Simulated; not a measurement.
# In4Ca, PBE: a self-consistent calculation at fixed positions

Program: an electronic-structure code (development build), plane waves with its own PAW datasets. The cell is a known structure type with other elements put in, then strained and with its atoms displaced. It was generated, and needn't be a real material.

## Input

Lengths are in Å, energies in eV and positions fractional. Keys for the starting density, mixing and convergence are left out.

```yaml
crystal:
  lattice:
    - [-0.003811, 4.984658, -0.003218]
    - [4.976705, -0.003811, -0.00819]
    - [2.496155, 2.494238, -5.915896]
  atoms:
    - { symbol: In, position: [0.75549, 0.25232, 0.494734] }
    - { symbol: In, position: [0.251928, 0.753445, 0.491461] }
    - { symbol: In, position: [0.382867, 0.388546, 0.227319] }
    - { symbol: In, position: [0.625987, 0.635896, 0.748009] }
    - { symbol: Ca, position: [0.999941, 0.992537, 0.01257] }
kpoints:
  mp_grid: { grid: [4, 4, 3], shift: [0.5, 0.0, 0.5] }
magnetization:
  spin_polarized: false
scf:
  occupations: { method: fermi_dirac, width: 0.0406 }
  lower_state_search: "off"
hamiltonian:
  pseudopotentials: { kind: paw }
  xc: pbe
basis:
  ecutwfc: 420
```

## Result

- Free energy: -24208.9392 eV per cell, -4841.7878 eV per atom (its zero depends on the PAW datasets)
- Energy extrapolated to zero smearing: -24208.9317 eV per cell
- Valence electrons: 62
- k-points at the start of the run: 24
- Spin: not polarised

Electrons near each atom are the smooth valence density's integral over a sphere (radii in Å: In 1.40, Ca 1.40). The spheres may overlap, only waves up to 11 Å⁻¹ are summed, and the values aren't ionic charges.

| Atom | Electrons |
|---|---|
| In 1 | 11.48 |
| In 2 | 11.48 |
| In 3 | 11.52 |
| In 4 | 11.53 |
| Ca 5 | 8.26 |

Long-wave Fourier components of the smooth valence density, as its integral over the cell times exp(-iG·r), in electrons:

| h k l | d, Å | Re | Im |
|---|---|---|---|
| 0 0 1 | 5.910 | -12.5 | -1.50 |
| 1 0 1 | 4.595 | -8.00 | -1.33 |
| 0 1 1 | 4.592 | -7.62 | -0.24 |
| 1 0 0 | 4.591 | -7.02 | 0.41 |
| 0 1 0 | 4.581 | -6.97 | 1.45 |
| 1 -1 0 | 3.525 | 6.11 | 0.63 |
| 1 1 1 | 3.519 | 6.14 | -0.70 |
| 0 1 2 | 3.094 | 14.9 | 0.09 |
| 1 0 2 | 3.093 | 15.7 | 0.36 |
| 1 0 -1 | 3.089 | 15.5 | -0.59 |
| 0 1 -1 | 3.084 | 15.4 | -0.82 |
| 1 -1 -1 | 3.029 | 21.9 | -0.59 |
| 1 1 2 | 3.028 | 22.2 | 0.15 |
| 1 -1 1 | 3.025 | 21.5 | -0.02 |

This state isn't known to be the ground state.
